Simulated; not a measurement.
# Bi3Se4, a composed functional: a self-consistent calculation at fixed positions

Program: an electronic-structure code (development build), plane waves with its own PAW datasets. The cell is disordered. It was generated, and needn't be a real material.

## Input

Lengths are in Å, energies in eV and positions fractional. Keys for the starting density, mixing and convergence are left out.

```yaml
crystal:
  lattice:
    - [4.999504, 0.043896, -0.731744]
    - [-0.509891, 6.785087, 0.165334]
    - [0.418831, -0.66984, 6.100623]
  atoms:
    - { symbol: Bi, position: [0.415211, 0.961048, 0.894428] }
    - { symbol: Bi, position: [0.364828, 0.43046, 0.098513] }
    - { symbol: Bi, position: [0.04989, 0.05029, 0.311561] }
    - { symbol: Se, position: [0.892951, 0.685645, 0.933382] }
    - { symbol: Se, position: [0.542032, 0.802085, 0.424815] }
    - { symbol: Se, position: [0.404038, 0.393992, 0.597688] }
    - { symbol: Se, position: [0.898846, 0.232753, 0.768551] }
kpoints:
  mp_grid: { grid: [4, 3, 3], shift: [0.0, 0.5, 0.0] }
magnetization:
  spin_polarized: false
scf:
  occupations: { method: fermi_dirac }
  lower_state_search: "off"
hamiltonian:
  pseudopotentials: { kind: paw }
  xc: { exchange: { rpw86: 0.57, rpbe: 0.43 }, correlation: lda }
basis:
  ecutwfc: 420
```

## Result

- Free energy: -59765.9579 eV per cell, -8537.9940 eV per atom (its zero depends on the PAW datasets)
- Energy extrapolated to zero smearing: -59765.8829 eV per cell
- Valence electrons: 109
- k-points at the start of the run: 19
- Spin: not polarised

Electrons near each atom are the smooth valence density's integral over a sphere (radii in Å: Bi 1.40, Se 1.40). The spheres may overlap, only waves up to 11 Å⁻¹ are summed, and the values aren't ionic charges.

| Atom | Electrons |
|---|---|
| Bi 1 | 12.67 |
| Bi 2 | 12.67 |
| Bi 3 | 12.66 |
| Se 4 | 14.84 |
| Se 5 | 14.84 |
| Se 6 | 14.84 |
| Se 7 | 14.84 |

Long-wave Fourier components of the smooth valence density, as its integral over the cell times exp(-iG·r), in electrons:

| h k l | d, Å | Re | Im |
|---|---|---|---|
| 0 1 0 | 6.759 | 2.02 | -2.51 |
| 0 0 1 | 6.105 | 5.45 | 10.8 |
| 1 0 0 | 5.023 | -9.25 | -5.45 |
| 0 1 -1 | 4.762 | -14.9 | 10.9 |
| 0 1 1 | 4.330 | 7.75 | -1.29 |
| 1 -1 0 | 4.188 | 18.9 | 12.0 |
| 1 0 -1 | 4.049 | 23.2 | -1.41 |
| 1 1 0 | 3.892 | -2.22 | -4.91 |
| 1 0 1 | 3.728 | 4.95 | 5.67 |
| 1 1 -1 | 3.476 | -10.7 | 11.0 |
| 1 -1 -1 | 3.471 | -14.2 | -2.36 |
| 1 -1 1 | 3.436 | -6.28 | -34.0 |
| 0 2 0 | 3.380 | -5.54 | 13.1 |
| 1 1 1 | 3.117 | -11.3 | 4.37 |

This state isn't known to be the ground state.
